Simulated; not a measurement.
# Nb2N2, PBE +U: a self-consistent calculation at fixed positions

Program: an electronic-structure code (development build), plane waves with its own PAW datasets. The cell is a known structure type with other elements put in, at an estimated volume. It was generated, and needn't be a real material.

## Input

Lengths are in Å, energies in eV and positions fractional. Keys for the starting density, mixing and convergence are left out.

```yaml
crystal:
  lattice:
    - [2.42685056, 2.42685056, 0.0]
    - [-2.42685056, 2.42685056, 0.0]
    - [0.0, 0.0, 4.85370113]
  atoms:
    - { symbol: Nb, position: [0.0, 0.0, 0.0], spin: 2.0 }
    - { symbol: Nb, position: [0.5, 0.5, 0.5], spin: 2.0 }
    - { symbol: "N", position: [0.5, 0.0, 0.25] }
    - { symbol: "N", position: [0.0, 0.5, 0.75] }
kpoints:
  mp_grid: { grid: [5, 5, 4], shift: [0.0, 0.0, 0.5] }
magnetization:
  spin_polarized: true
scf:
  occupations: { method: fermi_dirac, width: 0.0641 }
hamiltonian:
  pseudopotentials: { kind: paw }
  xc: pbe
  hubbard:
    projectors: all-electron-ortho-atomic
    sites: [{ species: Nb, l: d, u_eff: 2.84 }]
basis:
  ecutwfc: 420
```

## Result

- Free energy: -9868.8010 eV per cell, -2467.2002 eV per atom (its zero depends on the PAW datasets)
- Energy extrapolated to zero smearing: -9868.7908 eV per cell
- Valence electrons: 36
- k-points at the start of the run: 50 (the crystal's symmetry wasn't imposed)
- Spin: collinear
- Total spin moment of the cell: about 1.4 μB

Electrons near each atom are the smooth valence density's integral over a sphere (radii in Å: Nb 1.40, N 1.02). The spheres may overlap, only waves up to 11 Å⁻¹ are summed, and the values aren't ionic charges. The spin moments are the program's own, from other spheres that don't overlap.

| Atom | Electrons | Spin moment, μB |
|---|---|---|
| Nb 1 | 11.53 | 0.40 |
| Nb 2 | 11.53 | 0.40 |
| N 3 | 5.03 | -0.05 |
| N 4 | 5.03 | -0.05 |

Long-wave Fourier components of the smooth valence density, as its integral over the cell times exp(-iG·r), in electrons:

| h k l | d, Å | Re | Im |
|---|---|---|---|
| 0 1 1 | 2.802 | 12.5 | -6.47 |
| 0 1 -1 | 2.802 | 12.5 | 6.47 |
| 1 0 1 | 2.802 | 12.5 | 6.47 |
| 1 0 -1 | 2.802 | 12.5 | -6.47 |
| 0 0 2 | 2.427 | 4.65 | 0.00 |
| 1 1 0 | 2.427 | 4.72 | 0.00 |
| 1 -1 0 | 2.427 | 4.72 | 0.00 |
| 1 1 1 | 2.171 | -0.14 | 0.00 |
| 1 1 -1 | 2.171 | -0.14 | 0.00 |
| 1 -1 1 | 2.171 | 0.14 | 0.00 |
| 1 -1 -1 | 2.171 | 0.14 | 0.00 |
| 1 1 2 | 1.716 | 8.35 | 0.00 |
| 1 1 -2 | 1.716 | 8.35 | 0.00 |
| 1 -1 2 | 1.716 | 8.35 | 0.00 |

This state isn't known to be the ground state.
